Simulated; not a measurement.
# La2S2F2, PBE: a self-consistent calculation at fixed positions

Program: an electronic-structure code (development build), plane waves with its own PAW datasets. The cell is disordered. It was generated, and needn't be a real material.

## Input

Lengths are in Å, energies in eV and positions fractional. Keys for the starting density, mixing and convergence are left out.

```yaml
crystal:
  lattice:
    - [5.325975, -0.456411, -0.455197]
    - [0.222658, 4.748968, -0.153902]
    - [-0.789825, -0.844414, 5.113126]
  atoms:
    - { symbol: La, position: [0.890578, 0.019532, 0.496581] }
    - { symbol: La, position: [0.213433, 0.585552, 0.041996] }
    - { symbol: S, position: [0.43076, 0.756642, 0.62043] }
    - { symbol: S, position: [0.642943, 0.130306, 0.962244] }
    - { symbol: F, position: [0.759544, 0.551563, 0.670145] }
    - { symbol: F, position: [0.743505, 0.468006, 0.275644] }
kpoints:
  mp_grid: { grid: [4, 4, 4], shift: [0.0, 0.0, 0.0] }
magnetization:
  spin_polarized: false
scf:
  occupations: { method: fermi_dirac }
  lower_state_search: "off"
hamiltonian:
  pseudopotentials: { kind: paw }
  xc: pbe
basis:
  ecutwfc: 420
```

## Result

- Free energy: -15924.4275 eV per cell, -2654.0713 eV per atom (its zero depends on the PAW datasets)
- Energy extrapolated to zero smearing: -15924.3504 eV per cell
- Valence electrons: 48
- k-points at the start of the run: 36
- Spin: not polarised

Electrons near each atom are the smooth valence density's integral over a sphere (radii in Å: La 1.40, S 1.32, F 0.96). The spheres may overlap, only waves up to 11 Å⁻¹ are summed, and the values aren't ionic charges.

| Atom | Electrons |
|---|---|
| La 1 | 8.18 |
| La 2 | 8.16 |
| S 3 | 5.42 |
| S 4 | 5.33 |
| F 5 | 6.72 |
| F 6 | 6.70 |

Long-wave Fourier components of the smooth valence density, as its integral over the cell times exp(-iG·r), in electrons:

| h k l | d, Å | Re | Im |
|---|---|---|---|
| 1 0 0 | 5.217 | 0.53 | 11.9 |
| 0 0 1 | 4.999 | -3.32 | 1.47 |
| 0 1 0 | 4.645 | -8.08 | 4.55 |
| 1 0 -1 | 4.114 | -2.84 | -6.48 |
| 0 1 -1 | 3.833 | -0.25 | -5.12 |
| 1 -1 0 | 3.622 | -4.39 | -0.71 |
| 1 1 0 | 3.334 | 6.37 | -3.72 |
| 1 1 -1 | 3.262 | -3.72 | 12.7 |
| 1 0 1 | 3.254 | -2.61 | -9.64 |
| 0 1 1 | 3.091 | -5.84 | -0.19 |
| 1 -1 1 | 2.941 | -8.66 | 3.17 |
| 1 -1 -1 | 2.925 | -5.80 | 0.58 |
| 2 0 0 | 2.608 | -11.6 | 1.56 |
| 2 0 -1 | 2.568 | 0.63 | -9.20 |

This state isn't known to be the ground state.
